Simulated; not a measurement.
# PdLi2O2, r2SCAN: a self-consistent calculation at fixed positions

Program: an electronic-structure code (development build), plane waves with its own PAW datasets. The cell is a slab in vacuum. It was generated, and needn't be a real material.

## Input

Lengths are in Å, energies in eV and positions fractional. Keys for the starting density, mixing and convergence are left out.

```yaml
crystal:
  lattice:
    - [2.931456, 0.0, 0.0]
    - [-0.018108, 3.700604, 0.0]
    - [0.0, 0.0, 20.36607195]
  atoms:
    - { symbol: Pd, position: [0.436499, 0.403712, 0.57816337] }
    - { symbol: Li, position: [0.427197, 0.421333, 0.46387933] }
    - { symbol: Li, position: [0.952248, 0.919808, 0.48180814] }
    - { symbol: O, position: [0.962719, 0.421356, 0.51488255] }
    - { symbol: O, position: [0.432145, 0.943697, 0.42183663] }
kpoints:
  mp_grid: { grid: [6, 5, 1], shift: [0.5, 0.0, 0.0] }
magnetization:
  spin_polarized: false
scf:
  occupations: { method: fermi_dirac }
hamiltonian:
  pseudopotentials: { kind: paw }
  xc: r2scan
basis:
  ecutwfc: 500
efield:
  axis: 3
  dipole_correction: true
```

## Result

- Free energy: -8530.3878 eV per cell, -1706.0776 eV per atom (its zero depends on the PAW datasets)
- Energy extrapolated to zero smearing: -8530.3259 eV per cell
- Valence electrons: 36
- k-points at the start of the run: 15
- Spin: not polarised

Electrons near each atom are the smooth valence density's integral over a sphere (radii in Å: Pd 1.40, Li 1.40, O 0.95). The spheres may overlap, only waves up to 11 Å⁻¹ are summed, and the values aren't ionic charges.

| Atom | Electrons |
|---|---|
| Pd 1 | 17.46 |
| Li 2 | 4.43 |
| Li 3 | 3.93 |
| O 4 | 5.78 |
| O 5 | 5.43 |

Long-wave Fourier components of the smooth valence density, as its integral over the cell times exp(-iG·r), in electrons:

| h k l | d, Å | Re | Im |
|---|---|---|---|
| 0 0 1 | 20.366 | -32.7 | 5.06 |
| 0 0 2 | 10.183 | 23.8 | -8.58 |
| 0 0 3 | 6.789 | -12.1 | 9.62 |
| 0 0 4 | 5.091 | 0.72 | -8.13 |
| 0 0 5 | 4.073 | 7.47 | 4.82 |
| 0 1 0 | 3.701 | -10.5 | -8.10 |
| 0 1 1 | 3.641 | 14.1 | -0.14 |
| 0 1 -1 | 3.641 | 5.25 | 14.8 |
| 0 1 2 | 3.478 | -15.0 | 7.65 |
| 0 1 -2 | 3.478 | 0.28 | -18.2 |
| 0 0 6 | 3.394 | -11.1 | -0.84 |
| 0 1 3 | 3.249 | 13.1 | -12.5 |
| 0 1 -3 | 3.249 | -4.61 | 17.6 |
| 0 1 4 | 2.994 | -9.15 | 13.7 |

This state isn't known to be the ground state.
